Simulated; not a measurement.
# Se6CdSn, PBEsol: a self-consistent calculation at fixed positions

Program: an electronic-structure code (development build), plane waves with its own PAW datasets. The cell is a known structure type with other elements put in, at an estimated volume. It was generated, and needn't be a real material.

## Input

Lengths are in Å, energies in eV and positions fractional. Keys for the starting density, mixing and convergence are left out.

```yaml
crystal:
  lattice:
    - [6.548247, 0.0, 0.0]
    - [-3.274123, 5.670953, 0.0]
    - [0.0, -3.780631, 5.88163]
  atoms:
    - { symbol: Se, position: [0.421, 0.23, 0.249] }
    - { symbol: Se, position: [0.019, 0.44, 0.249] }
    - { symbol: Se, position: [0.809, 0.828, 0.249] }
    - { symbol: Se, position: [0.579, 0.77, 0.751] }
    - { symbol: Se, position: [0.981, 0.56, 0.751] }
    - { symbol: Se, position: [0.191, 0.172, 0.751] }
    - { symbol: Cd, position: [0.5, 0.0, 0.5] }
    - { symbol: Sn, position: [0.0, 0.0, 0.0] }
kpoints:
  mp_grid: { grid: [4, 4, 3], shift: [0.0, 0.0, 0.5] }
magnetization:
  spin_polarized: false
scf:
  occupations: { method: fermi_dirac }
  lower_state_search: "off"
hamiltonian:
  pseudopotentials: { kind: paw }
  xc: pbesol
basis:
  ecutwfc: 420
```

## Result

- Free energy: -46675.8588 eV per cell, -5834.4823 eV per atom (its zero depends on the PAW datasets)
- Energy extrapolated to zero smearing: -46675.7137 eV per cell
- Valence electrons: 130
- k-points at the start of the run: 26
- Spin: not polarised

Electrons near each atom are the smooth valence density's integral over a sphere (radii in Å: Se 1.40, Cd 1.40, Sn 1.40). The spheres may overlap, only waves up to 11 Å⁻¹ are summed, and the values aren't ionic charges.

| Atom | Electrons |
|---|---|
| Se 1 | 14.77 |
| Se 2 | 14.77 |
| Se 3 | 14.77 |
| Se 4 | 14.77 |
| Se 5 | 14.77 |
| Se 6 | 14.77 |
| Cd 7 | 18.51 |
| Sn 8 | 12.68 |

Long-wave Fourier components of the smooth valence density, as its integral over the cell times exp(-iG·r), in electrons:

| h k l | d, Å | Re | Im |
|---|---|---|---|
| 0 0 1 | 5.882 | -5.38 | 0.00 |
| 0 1 -1 | 5.399 | 7.34 | 0.00 |
| 1 0 0 | 5.399 | 7.35 | 0.00 |
| 1 -1 0 | 5.399 | 7.35 | 0.00 |
| 0 1 0 | 4.770 | 18.5 | 0.00 |
| 1 0 -1 | 4.770 | 18.5 | 0.00 |
| 1 -1 1 | 4.770 | 18.5 | 0.00 |
| 0 1 -2 | 3.482 | 31.7 | 0.00 |
| 1 0 1 | 3.482 | 31.7 | 0.00 |
| 1 -1 -1 | 3.482 | 31.7 | 0.00 |
| 2 -1 0 | 3.274 | -7.48 | 0.00 |
| 1 1 -1 | 3.274 | -7.48 | 0.00 |
| 1 -2 1 | 3.274 | -7.48 | 0.00 |
| 1 0 -2 | 2.996 | -15.7 | 0.00 |

This state isn't known to be the ground state.
